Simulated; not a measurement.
# Fe2Cr4O8, r2SCAN: a self-consistent calculation at fixed positions

Program: an electronic-structure code (development build), plane waves with its own PAW datasets. The cell is strained, with displaced atoms. It was generated, and needn't be a real material.

## Input

Lengths are in Å, energies in eV and positions fractional. Keys for the starting density, mixing and convergence are left out.

```yaml
crystal:
  lattice:
    - [-0.183128, 4.291773, 4.294868]
    - [4.087112, -0.135385, 4.247126]
    - [4.060453, 4.217372, -0.108727]
  atoms:
    - { symbol: Fe, position: [0.135509, 0.128473, 0.122365], spin: 4.0 }
    - { symbol: Fe, position: [0.85607, 0.857555, 0.902634], spin: 4.0 }
    - { symbol: Cr, position: [0.547135, 0.504056, 0.433357], spin: 3.0 }
    - { symbol: Cr, position: [0.967044, 0.526899, 0.489848], spin: 3.0 }
    - { symbol: Cr, position: [0.510501, 0.513119, 0.958351], spin: 3.0 }
    - { symbol: Cr, position: [0.458011, 0.028722, 0.518222], spin: 3.0 }
    - { symbol: O, position: [0.276175, 0.261753, 0.265362] }
    - { symbol: O, position: [0.258426, 0.770221, 0.767835] }
    - { symbol: O, position: [0.261639, 0.248155, 0.758807] }
    - { symbol: O, position: [0.711166, 0.324238, 0.753442] }
    - { symbol: O, position: [0.694755, 0.325262, 0.21263] }
    - { symbol: O, position: [0.761652, 0.751108, 0.746579] }
    - { symbol: O, position: [0.247147, 0.701093, 0.284906] }
    - { symbol: O, position: [0.756577, 0.733668, 0.249794] }
kpoints:
  mp_grid: { grid: [4, 4, 4], shift: [0.0, 0.0, 0.0] }
magnetization:
  spin_polarized: true
scf:
  occupations: { method: tetrahedron }
hamiltonian:
  pseudopotentials: { kind: paw }
  xc: r2scan
basis:
  ecutwfc: 500
```

## Result

- Free energy: -27054.6825 eV per cell, -1932.4773 eV per atom (its zero depends on the PAW datasets)
- Valence electrons: 136
- k-points at the start of the run: 36
- Spin: collinear
- Total spin moment of the cell: about 4.0 μB

Electrons near each atom are the smooth valence density's integral over a sphere (radii in Å: Fe 1.40, Cr 1.40, O 0.95). The spheres may overlap, only waves up to 11 Å⁻¹ are summed, and the values aren't ionic charges. The spin moments are the program's own, from other spheres that don't overlap.

| Atom | Electrons | Spin moment, μB |
|---|---|---|
| Fe 1 | 15.68 | -3.10 |
| Fe 2 | 16.60 | -2.98 |
| Cr 3 | 14.36 | 2.09 |
| Cr 4 | 13.74 | 2.48 |
| Cr 5 | 14.74 | 1.97 |
| Cr 6 | 13.69 | 2.42 |
| O 7 | 5.77 | -0.07 |
| O 8 | 5.72 | -0.05 |
| O 9 | 5.75 | -0.09 |
| O 10 | 5.89 | 0.02 |
| O 11 | 5.87 | 0.00 |
| O 12 | 5.83 | -0.08 |
| O 13 | 5.73 | -0.03 |
| O 14 | 5.89 | -0.07 |

Long-wave Fourier components of the smooth valence density, as the integral over the cell of the density times exp(-iG·r), in electrons:

| h k l | d, Å | Re | Im |
|---|---|---|---|
| 1 0 0 | 5.049 | -9.20 | 3.43 |
| 0 1 0 | 4.971 | -12.1 | 2.84 |
| 0 0 1 | 4.928 | -0.99 | -2.46 |
| 1 1 1 | 4.763 | 7.09 | 0.51 |
| 1 1 0 | 4.323 | -5.08 | -6.23 |
| 1 0 1 | 4.318 | -0.08 | 0.54 |
| 0 1 1 | 4.159 | 0.23 | 5.88 |
| 0 1 -1 | 3.079 | 21.8 | -3.92 |
| 1 -1 0 | 3.073 | 26.7 | -17.6 |
| 1 0 -1 | 3.055 | 19.6 | 2.39 |
| 2 1 1 | 3.031 | -24.0 | -4.14 |
| 1 2 1 | 2.943 | -23.4 | -1.83 |
| 1 1 2 | 2.924 | -23.6 | 9.01 |
| 1 -1 1 | 2.634 | 31.5 | 4.30 |

This state isn't known to be the ground state.
